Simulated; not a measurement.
# Ni2Ge2Ca, r2SCAN: a self-consistent calculation at fixed positions

Program: an electronic-structure code (development build), plane waves with its own PAW datasets. The cell is a known structure type with other elements put in, at an estimated volume. It was generated, and needn't be a real material.

## Input

Lengths are in Å, energies in eV and positions fractional. Keys for the starting density, mixing and convergence are left out.

```yaml
crystal:
  lattice:
    - [0.0, 4.009311, 0.0]
    - [4.009311, 0.0, 0.0]
    - [2.004656, 2.004656, -4.863062]
  atoms:
    - { symbol: Ni, position: [0.25, 0.75, 0.5] }
    - { symbol: Ni, position: [0.75, 0.25, 0.5] }
    - { symbol: Ge, position: [0.3711, 0.3711, 0.2578] }
    - { symbol: Ge, position: [0.6289, 0.6289, 0.7422] }
    - { symbol: Ca, position: [0.0, 0.0, 0.0] }
kpoints:
  mp_grid: { grid: [5, 5, 4], shift: [0.0, 0.0, 0.0] }
magnetization:
  spin_polarized: false
scf:
  occupations: { method: fermi_dirac, width: 0.1053 }
  lower_state_search: "off"
hamiltonian:
  pseudopotentials: { kind: paw }
  xc: r2scan
basis:
  ecutwfc: 500
```

## Result

- Free energy: -22120.8579 eV per cell, -4424.1716 eV per atom (its zero depends on the PAW datasets)
- Energy extrapolated to zero smearing: -22120.8091 eV per cell
- Valence electrons: 74
- k-points at the start of the run: 33
- Spin: not polarised

Electrons near each atom are the smooth valence density's integral over a sphere (radii in Å: Ni 1.38, Ge 1.40, Ca 1.40). The spheres may overlap, only waves up to 11 Å⁻¹ are summed, and the values aren't ionic charges.

| Atom | Electrons |
|---|---|
| Ni 1 | 17.87 |
| Ni 2 | 17.87 |
| Ge 3 | 13.34 |
| Ge 4 | 13.34 |
| Ca 5 | 8.58 |

Long-wave Fourier components of the smooth valence density, as its integral over the cell times exp(-iG·r), in electrons:

| h k l | d, Å | Re | Im |
|---|---|---|---|
| 0 0 1 | 4.863 | -25.7 | 0.00 |
| 0 1 0 | 3.707 | -8.31 | 0.00 |
| 0 1 1 | 3.707 | -8.31 | 0.00 |
| 1 0 0 | 3.707 | -8.31 | 0.00 |
| 1 0 1 | 3.707 | -8.31 | 0.00 |
| 1 1 1 | 2.835 | -2.51 | 0.00 |
| 1 -1 0 | 2.835 | -2.50 | 0.00 |
| 0 1 2 | 2.521 | 17.9 | 0.00 |
| 1 0 2 | 2.521 | 17.9 | 0.00 |
| 0 1 -1 | 2.521 | 17.9 | 0.00 |
| 1 0 -1 | 2.521 | 17.9 | 0.00 |
| 1 1 0 | 2.449 | 28.1 | 0.00 |
| 1 1 2 | 2.449 | 28.1 | 0.00 |
| 1 -1 1 | 2.449 | 28.1 | 0.00 |

This state isn't known to be the ground state.
